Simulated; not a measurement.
# Ti2N2Br2, a composed functional: a self-consistent calculation at fixed positions

Program: an electronic-structure code (development build), plane waves with its own PAW datasets. The cell matches entry 1537489 of the Crystallography Open Database, at 1.016 times its volume per atom.

## Input

Lengths are in Å, energies in eV and positions fractional. Keys for the starting density, mixing and convergence are left out.

```yaml
crystal:
  lattice:
    - [3.947321, 0.0, 0.0]
    - [0.0, 3.36633, 0.0]
    - [0.0, 0.0, 8.375115]
  atoms:
    - { symbol: Ti, position: [0.0, 0.5, 0.08] }
    - { symbol: Ti, position: [0.5, 0.0, 0.92] }
    - { symbol: "N", position: [0.0, 0.0, 0.95] }
    - { symbol: "N", position: [0.5, 0.5, 0.05] }
    - { symbol: Br, position: [0.0, 0.0, 0.33] }
    - { symbol: Br, position: [0.5, 0.5, 0.67] }
kpoints:
  mp_grid: { grid: [5, 5, 2], shift: [0.5, 0.5, 0.5] }
magnetization:
  spin_polarized: false
scf:
  occupations: { method: fermi_dirac, width: 0.0266 }
  lower_state_search: "off"
hamiltonian:
  pseudopotentials: { kind: paw }
  xc: { exchange: r2scan, correlation: pbe }
basis:
  ecutwfc: 500
```

## Result

- Free energy: -11372.8297 eV per cell, -1895.4716 eV per atom (its zero depends on the PAW datasets)
- Energy extrapolated to zero smearing: -11372.8297 eV per cell
- Valence electrons: 48
- k-points at the start of the run: 9
- Spin: not polarised

Electrons near each atom are the smooth valence density's integral over a sphere (radii in Å: Ti 1.40, N 1.02, Br 1.40). The spheres may overlap, only waves up to 11 Å⁻¹ are summed, and the values aren't ionic charges.

| Atom | Electrons |
|---|---|
| Ti 1 | 11.51 |
| Ti 2 | 11.51 |
| N 3 | 5.08 |
| N 4 | 5.08 |
| Br 5 | 6.11 |
| Br 6 | 6.11 |

Long-wave Fourier components of the smooth valence density, as its integral over the cell times exp(-iG·r), in electrons:

| h k l | d, Å | Re | Im |
|---|---|---|---|
| 0 0 1 | 8.375 | 22.3 | 0.00 |
| 0 0 2 | 4.188 | 11.4 | 0.00 |
| 1 0 1 | 3.571 | 0.00 | -11.9 |
| 1 0 -1 | 3.571 | 0.00 | 11.9 |
| 0 1 1 | 3.123 | 0.00 | 3.83 |
| 0 1 -1 | 3.123 | 0.00 | -3.83 |
| 1 0 2 | 2.872 | 0.00 | -3.41 |
| 1 0 -2 | 2.872 | 0.00 | 3.41 |
| 0 0 3 | 2.792 | 9.86 | 0.00 |
| 0 1 2 | 2.624 | 0.00 | 18.0 |
| 0 1 -2 | 2.624 | 0.00 | -18.0 |
| 1 1 0 | 2.561 | -2.43 | 0.00 |
| 1 -1 0 | 2.561 | -2.43 | 0.00 |
| 1 1 1 | 2.449 | -6.69 | 0.00 |

This state isn't known to be the ground state.
